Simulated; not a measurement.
# I6CsPt, r2SCAN with spin-orbit coupling: a self-consistent calculation at fixed positions

Program: an electronic-structure code (development build), plane waves with its own PAW datasets. The cell is a crystal's, with a point defect. It was generated, and needn't be a real material.

## Input

Lengths are in Å, energies in eV and positions fractional. Keys for the starting density, mixing and convergence are left out.

```yaml
crystal:
  lattice:
    - [-0.031074, 5.623774, 5.661758]
    - [5.704536, 0.036065, 5.594619]
    - [5.769908, 5.622008, -0.029308]
  atoms:
    - { symbol: I, position: [0.206, 0.243303, 0.822095] }
    - { symbol: I, position: [0.768907, 0.760769, 0.249822] }
    - { symbol: I, position: [0.820211, 0.234245, 0.203674] }
    - { symbol: I, position: [0.26452, 0.780154, 0.709957] }
    - { symbol: I, position: [0.207622, 0.786809, 0.217562] }
    - { symbol: I, position: [0.853788, 0.211651, 0.718896] }
    - { symbol: Cs, position: [0.739338, 0.744614, 0.75829] }
    - { symbol: Pt, position: [0.98364, 0.00612, 0.033501] }
kpoints:
  mp_grid: { grid: [3, 3, 3], shift: [0.5, 0.0, 0.0] }
magnetization:
  noncollinear: true
  spin_orbit: true
scf:
  occupations: { method: fermi_dirac, width: 0.1232 }
hamiltonian:
  pseudopotentials: { kind: paw_fr }
  xc: r2scan
total_charge: -2
basis:
  ecutwfc: 500
```

## Result

- Free energy: -63272.4904 eV per cell, -7909.0613 eV per atom (its zero depends on the PAW datasets)
- Energy extrapolated to zero smearing: -63272.4189 eV per cell
- Valence electrons: 131
- k-points at the start of the run: 14
- Spin: spinor wavefunctions, with every site's spin moment under 0.01 μB

Electrons near each atom are the smooth valence density's integral over a sphere (radii in Å: I 1.40, Cs 1.40, Pt 1.40). The spheres may overlap, only waves up to 11 Å⁻¹ are summed, and the values aren't ionic charges.

| Atom | Electrons |
|---|---|
| I 1 | 15.24 |
| I 2 | 15.22 |
| I 3 | 15.44 |
| I 4 | 15.18 |
| I 5 | 15.45 |
| I 6 | 15.25 |
| Cs 7 | 6.71 |
| Pt 8 | 17.66 |

Long-wave Fourier components of the smooth valence density, as its integral over the cell times exp(-iG·r), in electrons:

| h k l | d, Å | Re | Im |
|---|---|---|---|
| 1 0 0 | 6.580 | 39.5 | 4.88 |
| 0 0 1 | 6.577 | 23.2 | 2.23 |
| 1 1 1 | 6.534 | 23.3 | -8.95 |
| 0 1 0 | 6.478 | 28.6 | 5.99 |
| 0 1 1 | 5.752 | 36.0 | -11.2 |
| 1 1 0 | 5.642 | 36.4 | -15.6 |
| 1 0 1 | 5.605 | 40.2 | -5.97 |
| 1 0 -1 | 4.062 | -4.85 | 1.94 |
| 1 1 2 | 4.027 | -8.51 | -24.7 |
| 1 -1 0 | 4.002 | 0.26 | 13.2 |
| 1 2 1 | 3.994 | -6.66 | 4.72 |
| 2 1 1 | 3.990 | -1.98 | -1.96 |
| 0 1 -1 | 3.963 | -5.97 | -5.28 |
| 0 1 2 | 3.474 | 10.2 | -17.2 |

This state isn't known to be the ground state.
